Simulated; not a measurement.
# H4P2O8Cs2, a composed functional: a self-consistent calculation at fixed positions

Program: an electronic-structure code (development build), plane waves with its own PAW datasets. The cell is strained, with displaced atoms. It was generated, and needn't be a real material.

## Input

Lengths are in Å, energies in eV and positions fractional. Keys for the starting density, mixing and convergence are left out.

```yaml
crystal:
  lattice:
    - [8.306885, -0.086385, -0.070598]
    - [-0.069624, 6.439527, 0.06814]
    - [-1.603965, 0.065985, 4.605722]
  atoms:
    - { symbol: H, position: [0.343985, 0.755686, 0.167329] }
    - { symbol: H, position: [0.644449, 0.240816, 0.82177] }
    - { symbol: P, position: [0.233185, 0.76868, 0.525549] }
    - { symbol: P, position: [0.764829, 0.273841, 0.472763] }
    - { symbol: H, position: [0.014273, 0.492304, 0.493728] }
    - { symbol: H, position: [0.006661, 0.993419, 0.498448] }
    - { symbol: O, position: [0.326288, 0.742744, 0.84439] }
    - { symbol: O, position: [0.677551, 0.26437, 0.175482] }
    - { symbol: O, position: [0.396169, 0.758409, 0.399231] }
    - { symbol: O, position: [0.602488, 0.256545, 0.605656] }
    - { symbol: Cs, position: [0.27003, 0.251654, 0.023172] }
    - { symbol: Cs, position: [0.725787, 0.747817, 0.969981] }
    - { symbol: O, position: [0.124044, 0.958138, 0.424023] }
    - { symbol: O, position: [0.88137, 0.447808, 0.606911] }
    - { symbol: O, position: [0.132013, 0.547509, 0.420214] }
    - { symbol: O, position: [0.856831, 0.048983, 0.576926] }
kpoints:
  mp_grid: { grid: [3, 3, 4], shift: [0.0, 0.0, 0.0] }
magnetization:
  spin_polarized: false
scf:
  occupations: { method: gaussian, width: 0.0776 }
  lower_state_search: "off"
hamiltonian:
  pseudopotentials: { kind: paw }
  xc: { exchange: r2scan, correlation: pbesol }
basis:
  ecutwfc: 500
```

## Result

- Free energy: -17547.4843 eV per cell, -1096.7178 eV per atom (its zero depends on the PAW datasets)
- Energy extrapolated to zero smearing: -17547.4843 eV per cell
- Valence electrons: 80
- k-points at the start of the run: 19
- Spin: not polarised

Electrons near each atom are the smooth valence density's integral over a sphere (radii in Å: H 0.66, P 1.39, O 0.95, Cs 1.40). The spheres may overlap, only waves up to 11 Å⁻¹ are summed, and the values aren't ionic charges.

| Atom | Electrons |
|---|---|
| H 1 | 0.85 |
| H 2 | 0.99 |
| P 3 | 9.08 |
| P 4 | 9.89 |
| H 5 | 0.68 |
| H 6 | 0.67 |
| O 7 | 5.98 |
| O 8 | 6.11 |
| O 9 | 5.91 |
| O 10 | 5.97 |
| Cs 11 | 6.69 |
| Cs 12 | 6.69 |
| O 13 | 6.01 |
| O 14 | 5.99 |
| O 15 | 5.88 |
| O 16 | 5.83 |

Long-wave Fourier components of the smooth valence density, as its integral over the cell times exp(-iG·r), in electrons:

| h k l | d, Å | Re | Im |
|---|---|---|---|
| 1 0 0 | 7.821 | 0.85 | 0.13 |
| 0 1 0 | 6.437 | -0.84 | -0.47 |
| 1 -1 0 | 5.002 | -17.1 | -0.09 |
| 1 1 0 | 4.939 | 16.9 | -0.88 |
| 1 0 -1 | 4.712 | -6.80 | -0.62 |
| 0 0 1 | 4.591 | -17.4 | 0.87 |
| 2 0 0 | 3.910 | -17.1 | -0.34 |
| 1 -1 -1 | 3.857 | 17.8 | 0.53 |
| 0 1 1 | 3.776 | -1.83 | 0.07 |
| 1 1 -1 | 3.750 | -16.7 | 0.17 |
| 0 1 -1 | 3.701 | -0.30 | 1.28 |
| 2 0 -1 | 3.643 | 0.59 | 0.66 |
| 1 0 1 | 3.481 | -14.9 | 0.12 |
| 2 -1 0 | 3.361 | 9.41 | 0.30 |

This state isn't known to be the ground state.
